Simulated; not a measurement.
# W, LC-ωPBE: a self-consistent calculation at fixed positions

Program: an electronic-structure code (development build), plane waves with its own PAW datasets. The system is an isolated atom, molecule or cluster in a periodic box.

## Input

Lengths are in Å, energies in eV and positions fractional. Keys for the starting density, mixing and convergence are left out.

```yaml
crystal:
  lattice:
    - [9.893076, 0.0, 0.0]
    - [0.0, 9.851129, 0.0]
    - [0.0, 0.0, 9.666728]
  atoms:
    - { symbol: W, position: [0.5, 0.5, 0.5], spin: 4.0 }
kpoints:
  mp_grid: { grid: [1, 1, 1], shift: [0, 0, 0] }
magnetization:
  spin_polarized: true
scf:
  occupations: { method: fermi_dirac }
hamiltonian:
  pseudopotentials: { kind: paw }
  xc: lc_wpbe
basis:
  ecutwfc: 420
```

## Result

- Free energy: -10367.1879 eV per cell, -10367.1879 eV per atom (its zero depends on the PAW datasets)
- Energy extrapolated to zero smearing: -10367.1879 eV per cell
- Valence electrons: 14
- k-points at the start of the run: 1
- Spin: collinear
- Total spin moment of the cell: about 6.0 μB

Electrons near each atom are the smooth valence density's integral over a sphere (radii in Å: W 1.40). The spheres may overlap, only waves up to 11 Å⁻¹ are summed, and the values aren't ionic charges. The spin moments are the program's own, from other spheres that don't overlap.

| Atom | Electrons | Spin moment, μB |
|---|---|---|
| W 1 | 12.12 | 6.00 |

Long-wave Fourier components of the smooth valence density, as its integral over the cell times exp(-iG·r), in electrons:

| h k l | d, Å | Re | Im |
|---|---|---|---|
| 1 0 0 | 9.893 | -13.1 | 0.00 |
| 0 1 0 | 9.851 | -13.1 | 0.00 |
| 0 0 1 | 9.667 | -13.0 | 0.00 |
| 1 1 0 | 6.981 | 12.2 | 0.00 |
| 1 -1 0 | 6.981 | 12.2 | 0.00 |
| 1 0 1 | 6.914 | 12.2 | 0.00 |
| 1 0 -1 | 6.914 | 12.2 | 0.00 |
| 0 1 1 | 6.900 | 12.2 | 0.00 |
| 0 1 -1 | 6.900 | 12.2 | 0.00 |
| 1 1 1 | 5.659 | -11.5 | 0.00 |
| 1 1 -1 | 5.659 | -11.5 | 0.00 |
| 1 -1 1 | 5.659 | -11.5 | 0.00 |
| 1 -1 -1 | 5.659 | -11.5 | 0.00 |
| 2 0 0 | 4.947 | 10.8 | 0.00 |

This state isn't known to be the ground state.
